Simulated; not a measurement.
# Na2As4In2K4, r2SCAN: a self-consistent calculation at fixed positions

Program: an electronic-structure code (development build), plane waves with its own PAW datasets. The cell matches entry 8104488 of the Crystallography Open Database, at 1.003 times its volume per atom.

## Input

Lengths are in Å, energies in eV and positions fractional. Keys for the starting density, mixing and convergence are left out.

```yaml
crystal:
  lattice:
    - [0.0, 0.0, 6.788864]
    - [6.776854, 0.0, 0.0]
    - [3.388427, 7.650721, -3.394432]
  atoms:
    - { symbol: Na, position: [0.25, 0.0, 0.0] }
    - { symbol: Na, position: [0.75, 0.0, 0.0] }
    - { symbol: As, position: [0.60102, 0.61508, 0.20204] }
    - { symbol: As, position: [0.39898, 0.38492, 0.79796] }
    - { symbol: As, position: [0.89898, 0.81712, 0.79796] }
    - { symbol: As, position: [0.10102, 0.18288, 0.20204] }
    - { symbol: In, position: [0.75, 0.5, 0.0] }
    - { symbol: In, position: [0.25, 0.5, 0.0] }
    - { symbol: K, position: [0.8239, 0.41513, 0.6478] }
    - { symbol: K, position: [0.1761, 0.58487, 0.3522] }
    - { symbol: K, position: [0.6761, 0.06293, 0.3522] }
    - { symbol: K, position: [0.3239, 0.93707, 0.6478] }
kpoints:
  mp_grid: { grid: [3, 3, 3], shift: [0.0, 0.0, 0.5] }
magnetization:
  spin_polarized: false
scf:
  occupations: { method: gaussian, width: 0.2421 }
  lower_state_search: "off"
hamiltonian:
  pseudopotentials: { kind: paw }
  xc: r2scan
basis:
  ecutwfc: 500
```

## Result

- Free energy: -39836.9987 eV per cell, -3319.7499 eV per atom (its zero depends on the PAW datasets)
- Energy extrapolated to zero smearing: -39836.9987 eV per cell
- Valence electrons: 140
- k-points at the start of the run: 8
- Spin: not polarised

Electrons near each atom are the smooth valence density's integral over a sphere (radii in Å: Na 1.40, As 1.40, In 1.40, K 1.40). The spheres may overlap, only waves up to 11 Å⁻¹ are summed, and the values aren't ionic charges.

| Atom | Electrons |
|---|---|
| Na 1 | 8.32 |
| Na 2 | 8.32 |
| As 3 | 14.07 |
| As 4 | 14.07 |
| As 5 | 14.07 |
| As 6 | 14.07 |
| In 7 | 11.46 |
| In 8 | 11.46 |
| K 9 | 7.83 |
| K 10 | 7.83 |
| K 11 | 7.83 |
| K 12 | 7.83 |

Long-wave Fourier components of the smooth valence density, as its integral over the cell times exp(-iG·r), in electrons:

| h k l | d, Å | Re | Im |
|---|---|---|---|
| 0 0 1 | 7.651 | 38.1 | 0.00 |
| 0 1 0 | 6.196 | -14.4 | 0.00 |
| 0 1 1 | 6.196 | -14.4 | 0.00 |
| 0 1 2 | 4.075 | -1.99 | 0.00 |
| 0 1 -1 | 4.075 | -1.99 | 0.00 |
| 1 1 1 | 4.064 | -24.9 | 0.00 |
| 1 1 -1 | 4.064 | 24.9 | 0.00 |
| 1 -1 0 | 4.064 | 24.9 | 0.00 |
| 1 -1 -2 | 4.064 | -24.9 | 0.00 |
| 0 0 2 | 3.825 | -12.9 | 0.00 |
| 2 0 -1 | 3.394 | 35.7 | 0.00 |
| 0 2 1 | 3.388 | -31.2 | 0.00 |
| 2 0 0 | 3.103 | -29.3 | 0.00 |
| 2 0 -2 | 3.103 | -29.3 | 0.00 |

This state isn't known to be the ground state.
